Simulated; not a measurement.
# US, a composed functional: a self-consistent calculation at fixed positions

Program: an electronic-structure code (development build), plane waves with its own PAW datasets. The cell is a known structure type with other elements put in, at an estimated volume. It was generated, and needn't be a real material.

## Input

Lengths are in Å, energies in eV and positions fractional. Keys for the starting density, mixing and convergence are left out.

```yaml
crystal:
  lattice:
    - [0.0, 2.795163, 2.795163]
    - [2.795163, 0.0, 2.795163]
    - [2.795163, 2.795163, 0.0]
  atoms:
    - { symbol: U, position: [0.0, 0.0, 0.0] }
    - { symbol: S, position: [0.5, 0.5, 0.5] }
kpoints:
  mp_grid: { grid: [6, 6, 6], shift: [0.0, 0.0, 0.0] }
magnetization:
  spin_polarized: false
scf:
  occupations: { method: fermi_dirac }
  lower_state_search: "off"
hamiltonian:
  pseudopotentials: { kind: paw }
  xc:
    exchange: { pbe: { weight: 1.0, kappa: 0.798, mu: 0.1347 } }
    correlation: lyp
basis:
  ecutwfc: 420
```

## Result

- Free energy: -14780.1035 eV per cell, -7390.0518 eV per atom (its zero depends on the PAW datasets)
- Energy extrapolated to zero smearing: -14779.9654 eV per cell
- Valence electrons: 20
- k-points at the start of the run: 16
- Spin: not polarised

Electrons near each atom are the smooth valence density's integral over a sphere (radii in Å: U 1.40, S 1.32). The spheres may overlap, only waves up to 11 Å⁻¹ are summed, and the values aren't ionic charges.

| Atom | Electrons |
|---|---|
| U 1 | 10.92 |
| S 2 | 5.59 |

Long-wave Fourier components of the smooth valence density, as the integral over the cell of the density times exp(-iG·r), in electrons:

| h k l | d, Å | Re | Im |
|---|---|---|---|
| 0 0 1 | 3.228 | 3.17 | 0.00 |
| 0 1 0 | 3.228 | 3.17 | 0.00 |
| 1 0 0 | 3.228 | 3.17 | 0.00 |
| 1 1 1 | 3.228 | 3.17 | 0.00 |
| 0 1 1 | 2.795 | 7.10 | 0.00 |
| 1 0 1 | 2.795 | 7.10 | 0.00 |
| 1 1 0 | 2.795 | 7.10 | 0.00 |
| 0 1 -1 | 1.976 | 2.75 | 0.00 |
| 1 0 -1 | 1.976 | 2.75 | 0.00 |
| 1 1 2 | 1.976 | 2.75 | 0.00 |
| 1 2 1 | 1.976 | 2.75 | 0.00 |
| 1 -1 0 | 1.976 | 2.75 | 0.00 |
| 2 1 1 | 1.976 | 2.75 | 0.00 |
| 0 1 2 | 1.685 | 0.72 | 0.00 |

This state isn't known to be the ground state.
